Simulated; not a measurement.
# CaRe2Ge2, r2SCAN with spin-orbit coupling: a self-consistent calculation at fixed positions

Program: an electronic-structure code (development build), plane waves with its own PAW datasets. The cell is a known structure type with other elements put in, at an estimated volume. It was generated, and needn't be a real material.

## Input

Lengths are in Å, energies in eV and positions fractional. Keys for the starting density, mixing and convergence are left out.

```yaml
crystal:
  lattice:
    - [4.167342, 0.0, 0.0]
    - [-2.083671, 3.609028, 0.0]
    - [0.0, 0.0, 7.161992]
  atoms:
    - { symbol: Ca, position: [0.0, 0.0, 0.0] }
    - { symbol: Re, position: [0.3333, 0.6667, 0.6293] }
    - { symbol: Re, position: [0.6667, 0.3333, 0.3707] }
    - { symbol: Ge, position: [0.3333, 0.6667, 0.26217] }
    - { symbol: Ge, position: [0.6667, 0.3333, 0.73783] }
kpoints:
  mp_grid: { grid: [5, 5, 3], shift: [0.0, 0.0, 0.0] }
magnetization:
  noncollinear: true
  spin_orbit: true
scf:
  occupations: { method: fermi_dirac }
hamiltonian:
  pseudopotentials: { kind: paw_fr }
  xc: r2scan
basis:
  ecutwfc: 500
```

## Result

- Free energy: -32133.0301 eV per cell, -6426.6060 eV per atom (its zero depends on the PAW datasets)
- Energy extrapolated to zero smearing: -32132.9605 eV per cell
- Valence electrons: 68
- k-points at the start of the run: 24
- Spin: spinor wavefunctions, with every site's spin moment under 0.01 μB

Electrons near each atom are the smooth valence density's integral over a sphere (radii in Å: Ca 1.40, Re 1.40, Ge 1.40). The spheres may overlap, only waves up to 11 Å⁻¹ are summed, and the values aren't ionic charges.

| Atom | Electrons |
|---|---|
| Ca 1 | 8.47 |
| Re 2 | 13.53 |
| Re 3 | 13.53 |
| Ge 4 | 13.35 |
| Ge 5 | 13.35 |

Long-wave Fourier components of the smooth valence density, as its integral over the cell times exp(-iG·r), in electrons:

| h k l | d, Å | Re | Im |
|---|---|---|---|
| 0 0 1 | 7.162 | -11.6 | 0.00 |
| 0 1 0 | 3.609 | -14.0 | 0.00 |
| 1 0 0 | 3.609 | -14.0 | 0.00 |
| 1 -1 0 | 3.609 | -14.1 | 0.00 |
| 0 0 2 | 3.581 | -15.8 | 0.00 |
| 0 1 1 | 3.223 | 19.0 | 0.00 |
| 0 1 -1 | 3.223 | 6.42 | 0.00 |
| 1 0 1 | 3.223 | 6.42 | 0.00 |
| 1 0 -1 | 3.223 | 19.0 | 0.00 |
| 1 -1 1 | 3.223 | 19.0 | 0.00 |
| 1 -1 -1 | 3.223 | 6.43 | 0.00 |
| 0 1 2 | 2.542 | 23.0 | 0.00 |
| 0 1 -2 | 2.542 | 4.70 | 0.00 |
| 1 0 2 | 2.542 | 4.70 | 0.00 |

A later search on this cell and these settings reached a state 2.2 meV per atom lower, so the state above isn't the ground state.
